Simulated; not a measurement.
# O6WBa2Ni, PBE +U: a self-consistent calculation at fixed positions

Program: an electronic-structure code (development build), plane waves with its own PAW datasets. The cell is strained, with displaced atoms. It was generated, and needn't be a real material.

## Input

Lengths are in Å, energies in eV and positions fractional. Keys for the starting density, mixing and convergence are left out.

```yaml
crystal:
  lattice:
    - [0.03128, 4.071131, 4.014871]
    - [4.07971, -0.03382, 4.079971]
    - [3.994848, 4.051369, 0.051042]
  atoms:
    - { symbol: O, position: [0.770221, 0.241022, 0.225588], spin: 0.0 }
    - { symbol: O, position: [0.232039, 0.765257, 0.235231], spin: 0.0 }
    - { symbol: O, position: [0.232363, 0.771906, 0.764739], spin: 0.0 }
    - { symbol: O, position: [0.764754, 0.231501, 0.771533], spin: 0.0 }
    - { symbol: O, position: [0.235548, 0.228427, 0.76671], spin: 0.0 }
    - { symbol: O, position: [0.772195, 0.764365, 0.239514], spin: 0.0 }
    - { symbol: W, position: [0.00073, 0.008828, 0.002398], spin: 1.0 }
    - { symbol: Ba, position: [0.253025, 0.246637, 0.240741], spin: 0.0 }
    - { symbol: Ba, position: [0.749623, 0.740803, 0.752848], spin: 0.0 }
    - { symbol: Ni, position: [0.499526, 0.502109, 0.49925], spin: -2.0 }
kpoints:
  mp_grid: { grid: [4, 4, 4], shift: [0.0, 0.0, 0.0] }
magnetization:
  spin_polarized: true
scf:
  occupations: { method: tetrahedron }
hamiltonian:
  pseudopotentials: { kind: paw }
  xc: pbe
  hubbard:
    projectors: all-electron-ortho-atomic
    sites:
      - { species: Ni, l: d, u_eff: 1.61 }
      - { species: W, l: d, u_eff: 3.0 }
      - { species: O, l: p, u_eff: 0.0 }
    v: [{ species: [Ni, O], l: [d, p], v: 1.37, r_cut: 2.58 }]
basis:
  ecutwfc: 420
```

## Result

- Free energy: -31532.2536 eV per cell, -3153.2254 eV per atom (its zero depends on the PAW datasets)
- Valence electrons: 88
- k-points at the start of the run: 36
- Spin: collinear
- Total spin moment of the cell: about -2.0 μB

Electrons near each atom are the smooth valence density's integral over a sphere (radii in Å: O 0.95, W 1.40, Ba 1.40, Ni 1.38). The spheres may overlap, only waves up to 11 Å⁻¹ are summed, and the values aren't ionic charges. The spin moments are the program's own, from other spheres that don't overlap.

| Atom | Electrons | Spin moment, μB |
|---|---|---|
| O 1 | 5.80 | -0.05 |
| O 2 | 5.76 | -0.06 |
| O 3 | 5.75 | -0.06 |
| O 4 | 5.75 | -0.06 |
| O 5 | 5.81 | -0.05 |
| O 6 | 5.76 | -0.07 |
| W 7 | 14.00 | -0.02 |
| Ba 8 | 7.41 | 0.00 |
| Ba 9 | 7.41 | 0.00 |
| Ni 10 | 17.25 | -1.59 |

Long-wave Fourier components of the smooth valence density, as its integral over the cell times exp(-iG·r), in electrons:

| h k l | d, Å | Re | Im |
|---|---|---|---|
| 0 1 0 | 4.736 | -2.29 | -0.31 |
| 1 1 1 | 4.684 | -1.81 | -0.67 |
| 1 0 0 | 4.635 | -2.02 | -0.12 |
| 0 0 1 | 4.605 | -1.61 | -0.21 |
| 1 0 1 | 4.078 | 24.3 | -0.31 |
| 1 1 0 | 4.021 | 24.3 | -1.32 |
| 0 1 1 | 4.020 | 24.3 | -1.39 |
| 1 2 1 | 2.885 | 17.9 | 0.01 |
| 1 -1 0 | 2.882 | 17.9 | -0.43 |
| 0 1 -1 | 2.868 | 17.8 | -1.65 |
| 2 1 1 | 2.858 | 17.8 | -0.23 |
| 1 1 2 | 2.844 | 17.6 | -0.45 |
| 1 0 -1 | 2.803 | 17.4 | 0.51 |
| 1 -1 1 | 2.470 | -7.49 | 0.01 |

This state isn't known to be the ground state.
